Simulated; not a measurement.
# N2CW2Sr2, PBE0: a self-consistent calculation at fixed positions

Program: an electronic-structure code (development build), plane waves with its own PAW datasets. The cell is a known structure type with other elements put in, at an estimated volume. It was generated, and needn't be a real material.

## Input

Lengths are in Å, energies in eV and positions fractional. Keys for the starting density, mixing and convergence are left out.

```yaml
crystal:
  lattice:
    - [0.0, 4.082843, 0.0]
    - [4.621149, -2.041422, 0.0]
    - [0.949731, 0.0, -6.898274]
  atoms:
    - { symbol: "N", position: [0.1156, 0.2312, 0.5542] }
    - { symbol: "N", position: [0.8844, 0.7688, 0.4458] }
    - { symbol: C, position: [0.0, 0.0, 0.5] }
    - { symbol: W, position: [0.37041, 0.74082, 0.85173] }
    - { symbol: W, position: [0.62959, 0.25918, 0.14827] }
    - { symbol: Sr, position: [0.31766, 0.63532, 0.27079] }
    - { symbol: Sr, position: [0.68234, 0.36468, 0.72921] }
kpoints:
  mp_grid: { grid: [3, 3, 2], shift: [0, 0, 0] }
magnetization:
  spin_polarized: false
scf:
  occupations: { method: fermi_dirac }
hamiltonian:
  pseudopotentials: { kind: paw }
  xc: pbe0
basis:
  ecutwfc: 420
```

## Result

The hybrid ran on the mesh above. Its free energy and density were then corrected to a 5×4×3 mesh, by adding the change that a PBE run showed between the two meshes.

- Free energy: -28864.0742 eV per cell, -4123.4392 eV per atom (its zero depends on the PAW datasets)
- Valence electrons: 62
- k-points at the start of the run: 8
- Spin: not polarised

Electrons near each atom are the smooth valence density's integral over a sphere (radii in Å: N 1.02, C 1.06, W 1.40, Sr 1.40). The spheres may overlap, only waves up to 11 Å⁻¹ are summed, and the values aren't ionic charges.

| Atom | Electrons |
|---|---|
| N 1 | 5.49 |
| N 2 | 5.49 |
| C 3 | 5.62 |
| W 4 | 12.12 |
| W 5 | 12.12 |
| Sr 6 | 8.37 |
| Sr 7 | 8.37 |

Long-wave Fourier components of the smooth valence density, as its integral over the cell times exp(-iG·r), in electrons:

| h k l | d, Å | Re | Im |
|---|---|---|---|
| 0 0 1 | 6.898 | 0.23 | 0.00 |
| 0 1 0 | 4.578 | -6.26 | 0.00 |
| 0 1 1 | 4.079 | -6.40 | 0.00 |
| 1 0 0 | 3.729 | -8.54 | 0.00 |
| 1 -1 0 | 3.729 | -8.54 | 0.00 |
| 0 1 -1 | 3.595 | -0.21 | 0.00 |
| 0 0 2 | 3.449 | -6.25 | 0.00 |
| 1 0 1 | 3.359 | -12.2 | 0.00 |
| 1 -1 -1 | 3.359 | -12.2 | 0.00 |
| 1 0 -1 | 3.207 | -15.0 | 0.00 |
| 1 -1 1 | 3.207 | -15.0 | 0.00 |
| 0 1 2 | 2.955 | -11.0 | 0.00 |
| 1 0 2 | 2.605 | 18.5 | 0.00 |
| 1 -1 -2 | 2.605 | 18.5 | 0.00 |

This state isn't known to be the ground state.
